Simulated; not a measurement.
# O3TiLa, r2SCAN: a self-consistent calculation at fixed positions

Program: an electronic-structure code (development build), plane waves with its own PAW datasets. The cell is disordered. It was generated, and needn't be a real material.

## Input

Lengths are in Å, energies in eV and positions fractional. Keys for the starting density, mixing and convergence are left out.

```yaml
crystal:
  lattice:
    - [3.629576, -0.163395, 0.121624]
    - [-0.10275, 4.057139, 0.625459]
    - [-0.938128, -0.718866, 3.954448]
  atoms:
    - { symbol: O, position: [0.058391, 0.636688, 0.164011] }
    - { symbol: O, position: [0.285977, 0.367622, 0.963261] }
    - { symbol: O, position: [0.947332, 0.636262, 0.780187] }
    - { symbol: Ti, position: [0.486205, 0.842368, 0.888676] }
    - { symbol: La, position: [0.930139, 0.165437, 0.452004] }
kpoints:
  mp_grid: { grid: [5, 5, 5], shift: [0.0, 0.5, 0.0] }
magnetization:
  spin_polarized: false
scf:
  occupations: { method: gaussian, width: 0.0419 }
  lower_state_search: "off"
hamiltonian:
  pseudopotentials: { kind: paw }
  xc: r2scan
basis:
  ecutwfc: 500
```

## Result

- Free energy: -10469.7692 eV per cell, -2093.9538 eV per atom (its zero depends on the PAW datasets)
- Energy extrapolated to zero smearing: -10469.7666 eV per cell
- Valence electrons: 41
- k-points at the start of the run: 63
- Spin: not polarised

Electrons near each atom are the smooth valence density's integral over a sphere (radii in Å: O 0.95, Ti 1.40, La 1.40). The spheres may overlap, only waves up to 11 Å⁻¹ are summed, and the values aren't ionic charges.

| Atom | Electrons |
|---|---|
| O 1 | 5.74 |
| O 2 | 5.74 |
| O 3 | 5.84 |
| Ti 4 | 11.32 |
| La 5 | 8.52 |

Long-wave Fourier components of the smooth valence density, as its integral over the cell times exp(-iG·r), in electrons:

| h k l | d, Å | Re | Im |
|---|---|---|---|
| 0 1 0 | 4.096 | -2.06 | 6.01 |
| 0 0 1 | 4.052 | 9.33 | 5.68 |
| 1 0 0 | 3.562 | 4.39 | -3.44 |
| 1 0 -1 | 2.968 | -6.32 | -1.38 |
| 0 1 -1 | 2.929 | 0.69 | 5.85 |
| 0 1 1 | 2.834 | -7.93 | 7.38 |
| 1 -1 0 | 2.785 | -5.41 | 5.05 |
| 1 1 0 | 2.600 | -7.66 | 1.49 |
| 1 0 1 | 2.455 | -6.25 | -9.92 |
| 1 -1 -1 | 2.442 | -0.87 | 1.62 |
| 1 1 -1 | 2.366 | -10.7 | 7.34 |
| 1 -1 1 | 2.172 | -2.22 | 1.45 |
| 0 2 0 | 2.048 | -4.07 | 0.38 |
| 1 1 1 | 2.046 | -2.69 | -2.43 |

This state isn't known to be the ground state.
